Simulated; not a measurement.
# Yb2Co4, PBE: a self-consistent calculation at fixed positions

Program: an electronic-structure code (development build), plane waves with its own PAW datasets. The cell is a known structure type with other elements put in, at an estimated volume. It was generated, and needn't be a real material.

## Input

Lengths are in Å, energies in eV and positions fractional. Keys for the starting density, mixing and convergence are left out.

```yaml
crystal:
  lattice:
    - [0.0, 3.59465, 3.59465]
    - [3.59465, 0.0, 3.59465]
    - [3.59465, 3.59465, 0.0]
  atoms:
    - { symbol: Yb, position: [0.0, 0.0, 0.0] }
    - { symbol: Yb, position: [0.25, 0.25, 0.25] }
    - { symbol: Co, position: [0.625, 0.625, 0.625] }
    - { symbol: Co, position: [0.125, 0.625, 0.625] }
    - { symbol: Co, position: [0.625, 0.625, 0.125] }
    - { symbol: Co, position: [0.625, 0.125, 0.625] }
kpoints:
  mp_grid: { grid: [4, 4, 4], shift: [0.0, 0.0, 0.0] }
magnetization:
  spin_polarized: false
scf:
  occupations: { method: fermi_dirac }
  lower_state_search: "off"
hamiltonian:
  pseudopotentials: { kind: paw }
  xc: pbe
basis:
  ecutwfc: 420
```

## Result

- Free energy: -48094.8233 eV per cell, -8015.8039 eV per atom (its zero depends on the PAW datasets)
- Energy extrapolated to zero smearing: -48094.5125 eV per cell
- Valence electrons: 116
- k-points at the start of the run: 8
- Spin: not polarised

Electrons near each atom are the smooth valence density's integral over a sphere (radii in Å: Yb 1.40, Co 1.39). The spheres may overlap, only waves up to 11 Å⁻¹ are summed, and the values aren't ionic charges.

| Atom | Electrons |
|---|---|
| Yb 1 | 22.18 |
| Yb 2 | 22.18 |
| Co 3 | 16.72 |
| Co 4 | 16.72 |
| Co 5 | 16.72 |
| Co 6 | 16.72 |

Long-wave Fourier components of the smooth valence density, as its integral over the cell times exp(-iG·r), in electrons:

| h k l | d, Å | Re | Im |
|---|---|---|---|
| 0 0 1 | 4.151 | -1.14 | 1.14 |
| 0 1 0 | 4.151 | -1.14 | 1.14 |
| 1 0 0 | 4.151 | -1.14 | 1.14 |
| 1 1 1 | 4.151 | -1.14 | -1.14 |
| 0 1 -1 | 2.542 | 29.3 | 0.00 |
| 1 0 -1 | 2.542 | 29.3 | 0.00 |
| 1 1 2 | 2.542 | 29.3 | 0.00 |
| 1 2 1 | 2.542 | 29.3 | 0.00 |
| 1 -1 0 | 2.542 | 29.3 | 0.00 |
| 2 1 1 | 2.542 | 29.3 | 0.00 |
| 0 1 2 | 2.168 | 27.3 | 27.3 |
| 0 2 1 | 2.168 | 27.3 | 27.3 |
| 1 0 2 | 2.168 | 27.3 | 27.3 |
| 1 1 -1 | 2.168 | 27.3 | -27.3 |

This state isn't known to be the ground state.
